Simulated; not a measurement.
# CdNi3N, a composed functional: a self-consistent calculation at fixed positions

Program: an electronic-structure code (development build), plane waves with its own PAW datasets. The cell matches entry 1563188 of the Crystallography Open Database, at 1.050 times its volume per atom.

## Input

Lengths are in Å, energies in eV and positions fractional. Keys for the starting density, mixing and convergence are left out.

```yaml
crystal:
  lattice:
    - [3.91114415, 0.0, 0.0]
    - [0.0, 3.91114415, 0.0]
    - [0.0, 0.0, 3.91114415]
  atoms:
    - { symbol: Cd, position: [0.0, 0.0, 0.0] }
    - { symbol: Ni, position: [0.0, 0.5, 0.5] }
    - { symbol: Ni, position: [0.5, 0.0, 0.5] }
    - { symbol: Ni, position: [0.5, 0.5, 0.0] }
    - { symbol: "N", position: [0.5, 0.5, 0.5] }
kpoints:
  mp_grid: { grid: [5, 5, 5], shift: [0.0, 0.0, 0.0] }
magnetization:
  spin_polarized: false
scf:
  occupations: { method: fermi_dirac }
  lower_state_search: "off"
hamiltonian:
  pseudopotentials: { kind: paw }
  xc:
    exchange: { pbe: { weight: 1.0, kappa: 0.742, mu: 0.2319 } }
    correlation: pbe
basis:
  ecutwfc: 420
```

## Result

- Free energy: -26178.8082 eV per cell, -5235.7616 eV per atom (its zero depends on the PAW datasets)
- Energy extrapolated to zero smearing: -26178.7491 eV per cell
- Valence electrons: 79
- k-points at the start of the run: 10
- Spin: not polarised

Electrons near each atom are the smooth valence density's integral over a sphere (radii in Å: Cd 1.40, Ni 1.38, N 1.02). The spheres may overlap, only waves up to 11 Å⁻¹ are summed, and the values aren't ionic charges.

| Atom | Electrons |
|---|---|
| Cd 1 | 18.87 |
| Ni 2 | 17.91 |
| Ni 3 | 17.91 |
| Ni 4 | 17.91 |
| N 5 | 4.96 |

Long-wave Fourier components of the smooth valence density, as its integral over the cell times exp(-iG·r), in electrons:

| h k l | d, Å | Re | Im |
|---|---|---|---|
| 0 0 1 | 3.911 | -3.40 | 0.00 |
| 0 1 0 | 3.911 | -3.40 | 0.00 |
| 1 0 0 | 3.911 | -3.40 | 0.00 |
| 0 1 1 | 2.766 | 2.66 | 0.00 |
| 0 1 -1 | 2.766 | 2.66 | 0.00 |
| 1 0 1 | 2.766 | 2.66 | 0.00 |
| 1 0 -1 | 2.766 | 2.66 | 0.00 |
| 1 1 0 | 2.766 | 2.66 | 0.00 |
| 1 -1 0 | 2.766 | 2.66 | 0.00 |
| 1 1 1 | 2.258 | 42.6 | 0.00 |
| 1 1 -1 | 2.258 | 42.6 | 0.00 |
| 1 -1 1 | 2.258 | 42.6 | 0.00 |
| 1 -1 -1 | 2.258 | 42.6 | 0.00 |
| 0 0 2 | 1.956 | 41.8 | 0.00 |

This state isn't known to be the ground state.
